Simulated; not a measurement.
# W3Al6, r2SCAN: a self-consistent calculation at fixed positions

Program: an electronic-structure code (development build), plane waves with its own PAW datasets. The cell matches entry 1528542 of the Crystallography Open Database, at 0.975 times its volume per atom.

## Input

Lengths are in Å, energies in eV and positions fractional. Keys for the starting density, mixing and convergence are left out.

```yaml
crystal:
  lattice:
    - [4.70168949, 0.0, 0.0]
    - [-2.35084474, 4.07178683, 0.0]
    - [0.0, 0.0, 6.54927044]
  atoms:
    - { symbol: W, position: [0.5, 0.5, 0.1667] }
    - { symbol: W, position: [0.0, 0.5, 0.83337] }
    - { symbol: W, position: [0.5, 0.0, 0.50003] }
    - { symbol: Al, position: [0.8382, 0.1618, 0.1667] }
    - { symbol: Al, position: [0.6764, 0.8382, 0.83337] }
    - { symbol: Al, position: [0.8382, 0.6764, 0.50003] }
    - { symbol: Al, position: [0.1618, 0.8382, 0.1667] }
    - { symbol: Al, position: [0.3236, 0.1618, 0.83337] }
    - { symbol: Al, position: [0.1618, 0.3236, 0.50003] }
kpoints:
  mp_grid: { grid: [5, 5, 3], shift: [0.0, 0.0, 0.0] }
magnetization:
  spin_polarized: false
scf:
  occupations: { method: fermi_dirac }
  lower_state_search: "off"
hamiltonian:
  pseudopotentials: { kind: paw }
  xc: r2scan
basis:
  ecutwfc: 500
```

## Result

- Free energy: -34434.0025 eV per cell, -3826.0003 eV per atom (its zero depends on the PAW datasets)
- Energy extrapolated to zero smearing: -34433.9086 eV per cell
- Valence electrons: 60
- k-points at the start of the run: 10
- Spin: not polarised

Electrons near each atom are the smooth valence density's integral over a sphere (radii in Å: W 1.40, Al 1.40). The spheres may overlap, only waves up to 11 Å⁻¹ are summed, and the values aren't ionic charges.

| Atom | Electrons |
|---|---|
| W 1 | 12.67 |
| W 2 | 12.67 |
| W 3 | 12.67 |
| Al 4 | 2.74 |
| Al 5 | 2.74 |
| Al 6 | 2.74 |
| Al 7 | 2.74 |
| Al 8 | 2.74 |
| Al 9 | 2.74 |

Long-wave Fourier components of the smooth valence density, as its integral over the cell times exp(-iG·r), in electrons:

| h k l | d, Å | Re | Im |
|---|---|---|---|
| 0 1 0 | 4.072 | -8.21 | 0.00 |
| 1 0 0 | 4.072 | -8.21 | 0.00 |
| 1 -1 0 | 4.072 | -8.21 | 0.00 |
| 0 1 1 | 3.458 | -15.4 | 0.00 |
| 0 1 -1 | 3.458 | -15.4 | 0.00 |
| 1 0 1 | 3.458 | 7.69 | 13.3 |
| 1 0 -1 | 3.458 | 7.69 | -13.3 |
| 1 -1 1 | 3.458 | 7.68 | -13.3 |
| 1 -1 -1 | 3.458 | 7.68 | 13.3 |
| 0 1 2 | 2.552 | 11.5 | 0.00 |
| 0 1 -2 | 2.552 | 11.5 | 0.00 |
| 1 0 2 | 2.552 | -5.74 | 9.95 |
| 1 0 -2 | 2.552 | -5.74 | -9.95 |
| 1 -1 2 | 2.552 | -5.74 | -9.94 |

This state isn't known to be the ground state.
